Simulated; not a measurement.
# Rh3Cr3As3, r2SCAN: a self-consistent calculation at fixed positions

Program: an electronic-structure code (development build), plane waves with its own PAW datasets. The cell is disordered. It was generated, and needn't be a real material.

## Input

Lengths are in Å, energies in eV and positions fractional. Keys for the starting density, mixing and convergence are left out.

```yaml
crystal:
  lattice:
    - [4.272676, 0.436139, 0.391687]
    - [0.644835, 5.829104, 0.021516]
    - [-0.043038, -1.029838, 5.683689]
  atoms:
    - { symbol: Rh, position: [0.712715, 0.448148, 0.705979] }
    - { symbol: Rh, position: [0.132776, 0.668411, 0.894402] }
    - { symbol: Rh, position: [0.514328, 0.08315, 0.807962] }
    - { symbol: Cr, position: [0.094815, 0.476811, 0.353002] }
    - { symbol: Cr, position: [0.986718, 0.125768, 0.052433] }
    - { symbol: Cr, position: [0.947016, 0.022929, 0.462097] }
    - { symbol: As, position: [0.590804, 0.500679, 0.136237] }
    - { symbol: As, position: [0.447046, 0.755232, 0.499243] }
    - { symbol: As, position: [0.593534, 0.903254, 0.165428] }
kpoints:
  mp_grid: { grid: [4, 3, 3], shift: [0.5, 0.0, 0.0] }
magnetization:
  spin_polarized: false
scf:
  occupations: { method: fermi_dirac, width: 0.0188 }
  lower_state_search: "off"
hamiltonian:
  pseudopotentials: { kind: paw }
  xc: r2scan
basis:
  ecutwfc: 500
```

## Result

- Free energy: -43981.1472 eV per cell, -4886.7941 eV per atom (its zero depends on the PAW datasets)
- Energy extrapolated to zero smearing: -43981.1408 eV per cell
- Valence electrons: 138
- k-points at the start of the run: 18
- Spin: not polarised

Electrons near each atom are the smooth valence density's integral over a sphere (radii in Å: Rh 1.40, Cr 1.40, As 1.40). The spheres may overlap, only waves up to 11 Å⁻¹ are summed, and the values aren't ionic charges.

| Atom | Electrons |
|---|---|
| Rh 1 | 16.46 |
| Rh 2 | 16.25 |
| Rh 3 | 16.42 |
| Cr 4 | 13.33 |
| Cr 5 | 13.56 |
| Cr 6 | 13.38 |
| As 7 | 14.72 |
| As 8 | 14.70 |
| As 9 | 14.55 |

Long-wave Fourier components of the smooth valence density, as its integral over the cell times exp(-iG·r), in electrons:

| h k l | d, Å | Re | Im |
|---|---|---|---|
| 0 0 1 | 5.657 | 7.26 | -0.88 |
| 0 1 0 | 5.627 | -1.71 | 9.08 |
| 0 1 -1 | 4.439 | -2.39 | -4.40 |
| 1 0 0 | 4.194 | -7.61 | 11.8 |
| 1 1 0 | 3.796 | 11.0 | -9.10 |
| 0 1 1 | 3.653 | 6.83 | -6.24 |
| 1 0 1 | 3.551 | -2.90 | -4.75 |
| 1 0 -1 | 3.212 | -1.76 | 7.81 |
| 1 1 -1 | 3.205 | 4.53 | 5.28 |
| 1 1 1 | 3.102 | -7.83 | 12.9 |
| 1 -1 0 | 3.050 | -12.8 | 13.7 |
| 1 -1 1 | 2.913 | 25.5 | -27.4 |
| 0 0 2 | 2.828 | 2.29 | 0.69 |
| 0 2 0 | 2.813 | 28.3 | -10.6 |

This state isn't known to be the ground state.
